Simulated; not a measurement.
# Pd6PrNd, r2SCAN +U: a self-consistent calculation at fixed positions

Program: an electronic-structure code (development build), plane waves with its own PAW datasets. The cell is a crystal's, with a point defect. It was generated, and needn't be a real material.

## Input

Lengths are in Å, energies in eV and positions fractional. Keys for the starting density, mixing and convergence are left out.

```yaml
crystal:
  lattice:
    - [4.16182, -0.001547, -4.14425]
    - [0.03817, 4.129639, 0.039717]
    - [4.29141, 0.077888, 4.27384]
  atoms:
    - { symbol: Pd, position: [0.27958, 0.521295, 0.768626], spin: 1.0 }
    - { symbol: Pd, position: [0.75694, 0.533573, 0.269938], spin: 1.0 }
    - { symbol: Pd, position: [0.004101, 0.005052, 0.474177], spin: 1.0 }
    - { symbol: Pd, position: [0.507481, 0.031914, 0.983116], spin: 1.0 }
    - { symbol: Pd, position: [0.256714, 0.521299, 0.269115], spin: 1.0 }
    - { symbol: Pd, position: [0.747365, 0.457001, 0.731368], spin: 1.0 }
    - { symbol: Pr, position: [0.990616, 0.008396, 0.011766], spin: 2.0 }
    - { symbol: Nd, position: [0.507904, 0.986542, 0.502139], spin: 3.0 }
  symmetry: { detect: false, time_reversal: true }
kpoints:
  mp_grid: { grid: [3, 4, 3], shift: [0.5, 0.5, 0.5] }
magnetization:
  spin_polarized: true
scf:
  occupations: { method: cold, width: 0.1093 }
  lower_state_search: "off"
hamiltonian:
  pseudopotentials: { kind: paw }
  xc: r2scan
  hubbard:
    projectors: all-electron-ortho-atomic
    sites:
      - { species: Nd, l: f, u_eff: 2.69 }
      - { species: Pr, l: f, u_eff: 5.2 }
basis:
  ecutwfc: 500
```

## Result

- Free energy: -56213.4453 eV per cell, -7026.6807 eV per atom (its zero depends on the PAW datasets)
- Energy extrapolated to zero smearing: -56213.4445 eV per cell
- Valence electrons: 135
- k-points at the start of the run: 18
- Spin: collinear
- Total spin moment of the cell: about 5.5 μB

Electrons near each atom are the smooth valence density's integral over a sphere (radii in Å: Pd 1.40, Pr 1.40, Nd 1.40). The spheres may overlap, only waves up to 11 Å⁻¹ are summed, and the values aren't ionic charges. The spin moments are the program's own, from other spheres that don't overlap.

| Atom | Electrons | Spin moment, μB |
|---|---|---|
| Pd 1 | 17.33 | 0.00 |
| Pd 2 | 17.40 | 0.00 |
| Pd 3 | 17.37 | 0.00 |
| Pd 4 | 17.35 | 0.00 |
| Pd 5 | 17.34 | 0.00 |
| Pd 6 | 17.39 | 0.00 |
| Pr 7 | 10.50 | 2.01 |
| Nd 8 | 11.68 | 3.02 |

Long-wave Fourier components of the smooth valence density, as its integral over the cell times exp(-iG·r), in electrons:

| h k l | d, Å | Re | Im |
|---|---|---|---|
| 0 0 1 | 6.055 | -4.88 | -1.48 |
| 1 0 0 | 5.873 | -4.23 | 1.75 |
| 1 0 1 | 4.225 | -11.9 | -9.80 |
| 1 0 -1 | 4.207 | -11.2 | 5.13 |
| 0 1 0 | 4.129 | -10.8 | 0.05 |
| 0 1 1 | 3.454 | 8.26 | -4.07 |
| 1 -1 0 | 3.379 | -2.41 | 0.40 |
| 1 1 0 | 3.377 | 6.06 | 2.27 |
| 0 1 -1 | 3.370 | -4.33 | -2.06 |
| 0 0 2 | 3.027 | -10.9 | 10.9 |
| 1 1 1 | 2.979 | -10.6 | 10.6 |
| 1 -1 -1 | 2.974 | -10.7 | 7.42 |
| 2 0 0 | 2.937 | -10.5 | 4.07 |
| 1 -1 1 | 2.927 | -10.7 | -6.09 |

This state isn't known to be the ground state. An open f shell has many self-consistent states, and a run often ends in a higher one.
